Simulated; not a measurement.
# Fe3As3Mn3, r2SCAN: a self-consistent calculation at fixed positions

Program: an electronic-structure code (development build), plane waves with its own PAW datasets. The cell is strained, with displaced atoms. It was generated, and needn't be a real material.

## Input

Lengths are in Å, energies in eV and positions fractional. Keys for the starting density, mixing and convergence are left out.

```yaml
crystal:
  lattice:
    - [6.326088, 0.006048, -0.019806]
    - [-3.157807, 5.51034, 0.081849]
    - [-0.011208, 0.04701, 3.648714]
  atoms:
    - { symbol: Fe, position: [0.272583, 0.033726, 0.957508] }
    - { symbol: Fe, position: [0.742015, 0.729873, 0.865958] }
    - { symbol: Fe, position: [0.967331, 0.264191, 0.927002] }
    - { symbol: As, position: [0.294668, 0.638576, 0.983093] }
    - { symbol: As, position: [0.670654, 0.31918, 0.043685] }
    - { symbol: As, position: [0.00745, 0.019134, 0.53301] }
    - { symbol: Mn, position: [0.597421, 0.994533, 0.505573] }
    - { symbol: Mn, position: [0.404988, 0.392077, 0.524976] }
    - { symbol: Mn, position: [0.983123, 0.597975, 0.524312] }
kpoints:
  mp_grid: { grid: [4, 3, 5], shift: [0.5, 0.0, 0.0] }
magnetization:
  spin_polarized: false
scf:
  occupations: { method: gaussian, width: 0.0196 }
  lower_state_search: "off"
hamiltonian:
  pseudopotentials: { kind: paw }
  xc: r2scan
basis:
  ecutwfc: 500
```

## Result

- Free energy: -39755.7476 eV per cell, -4417.3053 eV per atom (its zero depends on the PAW datasets)
- Energy extrapolated to zero smearing: -39755.7462 eV per cell
- Valence electrons: 138
- k-points at the start of the run: 30
- Spin: not polarised

Electrons near each atom are the smooth valence density's integral over a sphere (radii in Å: Fe 1.40, As 1.40, Mn 1.40). The spheres may overlap, only waves up to 11 Å⁻¹ are summed, and the values aren't ionic charges.

| Atom | Electrons |
|---|---|
| Fe 1 | 15.97 |
| Fe 2 | 16.01 |
| Fe 3 | 16.34 |
| As 4 | 14.33 |
| As 5 | 14.70 |
| As 6 | 14.80 |
| Mn 7 | 14.39 |
| Mn 8 | 14.46 |
| Mn 9 | 14.51 |

Long-wave Fourier components of the smooth valence density, as the integral over the cell of the density times exp(-iG·r), in electrons:

| h k l | d, Å | Re | Im |
|---|---|---|---|
| 0 1 0 | 5.512 | 2.10 | -6.75 |
| 1 0 0 | 5.492 | 5.85 | 2.94 |
| 1 -1 0 | 5.482 | 1.78 | -2.21 |
| 0 0 1 | 3.648 | 8.54 | 23.0 |
| 1 1 0 | 3.180 | 0.42 | -0.34 |
| 1 -2 0 | 3.175 | 6.98 | -4.05 |
| 2 -1 0 | 3.163 | -0.02 | 1.62 |
| 0 1 1 | 3.079 | -11.3 | -3.17 |
| 1 -1 -1 | 3.063 | -6.69 | -11.3 |
| 1 0 1 | 3.049 | -4.95 | 4.02 |
| 1 0 -1 | 3.028 | 0.21 | -10.4 |
| 1 -1 1 | 3.012 | -13.6 | 9.97 |
| 0 1 -1 | 3.006 | 0.38 | -6.63 |
| 0 2 0 | 2.756 | 5.26 | -8.66 |

This state isn't known to be the ground state. Spin polarisation was switched off, and a magnetic state may lie much lower.
